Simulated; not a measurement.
# La2Se2, Hartree-Fock: a self-consistent calculation at fixed positions

Program: an electronic-structure code (development build), plane waves with its own PAW datasets. The cell is strained, with displaced atoms. It was generated, and needn't be a real material.

## Input

Lengths are in Å, energies in eV and positions fractional. Keys for the starting density, mixing and convergence are left out.

```yaml
crystal:
  lattice:
    - [-3.093531, -0.025016, 3.028815]
    - [3.029923, -0.034898, 2.965206]
    - [-0.009883, 5.916093, -0.059914]
  atoms:
    - { symbol: La, position: [0.988604, 0.941805, 0.003837] }
    - { symbol: La, position: [0.472236, 0.487104, 0.493014] }
    - { symbol: Se, position: [0.021286, 0.005352, 0.481042] }
    - { symbol: Se, position: [0.489209, 0.500212, 0.021274] }
kpoints:
  mp_grid: { grid: [3, 3, 2], shift: [0, 0, 0] }
magnetization:
  spin_polarized: false
scf:
  occupations: { method: fermi_dirac }
hamiltonian:
  pseudopotentials: { kind: paw }
  xc: hf
basis:
  ecutwfc: 420
```

## Result

The hybrid ran on the mesh above. Its free energy and density were then corrected to a 4×4×3 mesh, by adding the change that a PBE run showed between the two meshes.

- Free energy: -23225.4183 eV per cell, -5806.3546 eV per atom (its zero depends on the PAW datasets)
- Valence electrons: 54
- k-points at the start of the run: 10
- Spin: not polarised

Electrons near each atom are the smooth valence density's integral over a sphere (radii in Å: La 1.40, Se 1.40). The spheres may overlap, only waves up to 11 Å⁻¹ are summed, and the values aren't ionic charges.

| Atom | Electrons |
|---|---|
| La 1 | 8.12 |
| La 2 | 8.14 |
| Se 3 | 15.35 |
| Se 4 | 15.36 |

Long-wave Fourier components of the smooth valence density, as its integral over the cell times exp(-iG·r), in electrons:

| h k l | d, Å | Re | Im |
|---|---|---|---|
| 0 0 1 | 5.915 | -0.03 | -4.18 |
| 1 0 0 | 4.328 | -0.01 | -3.32 |
| 0 1 0 | 4.238 | -0.41 | 1.32 |
| 1 0 -1 | 3.513 | -13.6 | 1.73 |
| 1 0 1 | 3.473 | -14.3 | 2.27 |
| 0 1 -1 | 3.473 | -14.3 | 2.30 |
| 0 1 1 | 3.418 | -14.3 | 2.79 |
| 1 -1 0 | 3.061 | 30.0 | -1.13 |
| 1 1 0 | 2.996 | 29.0 | 1.56 |
| 0 0 2 | 2.958 | 28.4 | -0.16 |
| 1 -1 1 | 2.723 | -0.17 | -2.35 |
| 1 -1 -1 | 2.715 | -0.06 | 3.31 |
| 1 1 -1 | 2.695 | -0.05 | 5.66 |
| 1 1 1 | 2.651 | -0.13 | 0.10 |

This state isn't known to be the ground state.
